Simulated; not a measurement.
# Mn2N2Zn2F4, a composed functional: a self-consistent calculation at fixed positions

Program: an electronic-structure code (development build), plane waves with its own PAW datasets. The cell is a stack of two films. It was generated, and needn't be a real material.

## Input

Lengths are in Å, energies in eV and positions fractional. Keys for the starting density, mixing and convergence are left out.

```yaml
crystal:
  lattice:
    - [3.122171, -0.000199, -5.5e-05]
    - [1.560913, 2.703987, 0.000158]
    - [-0.000195, 0.000757, 11.05852]
  atoms:
    - { symbol: Mn, position: [0.9239, 0.162447, 0.129724], spin: 4.5 }
    - { symbol: Mn, position: [0.256625, 0.483342, 0.307208], spin: -4.5 }
    - { symbol: "N", position: [0.244647, 0.505463, 0.044949], spin: 0.0 }
    - { symbol: "N", position: [0.603036, 0.839269, 0.2178], spin: 0.0 }
    - { symbol: Zn, position: [0.295955, 0.077848, 0.540569], spin: 0.0 }
    - { symbol: Zn, position: [0.608356, 0.422241, 0.835842], spin: 0.0 }
    - { symbol: F, position: [0.625489, 0.412555, 0.612652], spin: 0.0 }
    - { symbol: F, position: [0.965376, 0.731443, 0.909544], spin: 0.0 }
    - { symbol: F, position: [0.958765, 0.74094, 0.461784], spin: 0.0 }
    - { symbol: F, position: [0.294831, 0.070411, 0.761944], spin: 0.0 }
kpoints:
  mp_grid: { grid: [7, 7, 2], shift: [0.0, 0.0, 0.5] }
magnetization:
  spin_polarized: true
scf:
  occupations: { method: fermi_dirac }
hamiltonian:
  pseudopotentials: { kind: paw }
  xc: { exchange: r2scan, correlation: pbe }
basis:
  ecutwfc: 500
```

## Result

- Free energy: -18465.5012 eV per cell, -1846.5501 eV per atom (its zero depends on the PAW datasets)
- Energy extrapolated to zero smearing: -18465.4795 eV per cell
- Valence electrons: 92
- k-points at the start of the run: 49
- Spin: collinear
- Total spin moment of the cell: about -2.1 μB

Electrons near each atom are the smooth valence density's integral over a sphere (radii in Å: Mn 1.40, N 1.02, Zn 1.40, F 0.96). The spheres may overlap, only waves up to 11 Å⁻¹ are summed, and the values aren't ionic charges. The spin moments are the program's own, from other spheres that don't overlap.

| Atom | Electrons | Spin moment, μB |
|---|---|---|
| Mn 1 | 15.21 | 2.86 |
| Mn 2 | 14.89 | -3.53 |
| N 3 | 4.84 | -0.51 |
| N 4 | 5.10 | -0.14 |
| Zn 5 | 12.02 | 0.00 |
| Zn 6 | 12.05 | 0.00 |
| F 7 | 6.85 | 0.00 |
| F 8 | 6.89 | -0.09 |
| F 9 | 6.89 | -0.05 |
| F 10 | 6.85 | -0.01 |

Long-wave Fourier components of the smooth valence density, as its integral over the cell times exp(-iG·r), in electrons:

| h k l | d, Å | Re | Im |
|---|---|---|---|
| 0 0 1 | 11.059 | -0.27 | -4.04 |
| 0 0 2 | 5.529 | -3.85 | -1.12 |
| 0 0 3 | 3.686 | -17.6 | 6.44 |
| 0 0 4 | 2.765 | -5.36 | -17.8 |
| 0 1 0 | 2.704 | -6.58 | -8.67 |
| 1 0 0 | 2.704 | 2.07 | -7.91 |
| 1 1 0 | 2.704 | 5.19 | 4.07 |
| 0 1 1 | 2.627 | -0.37 | 0.10 |
| 1 0 -1 | 2.627 | 11.4 | 21.6 |
| 1 0 1 | 2.627 | 1.65 | -1.18 |
| 0 1 -1 | 2.627 | -4.89 | -3.53 |
| 1 1 1 | 2.626 | 21.5 | 2.64 |
| 1 1 -1 | 2.626 | -0.36 | -1.49 |
| 0 1 2 | 2.429 | -7.05 | -9.12 |

This state isn't known to be the ground state.
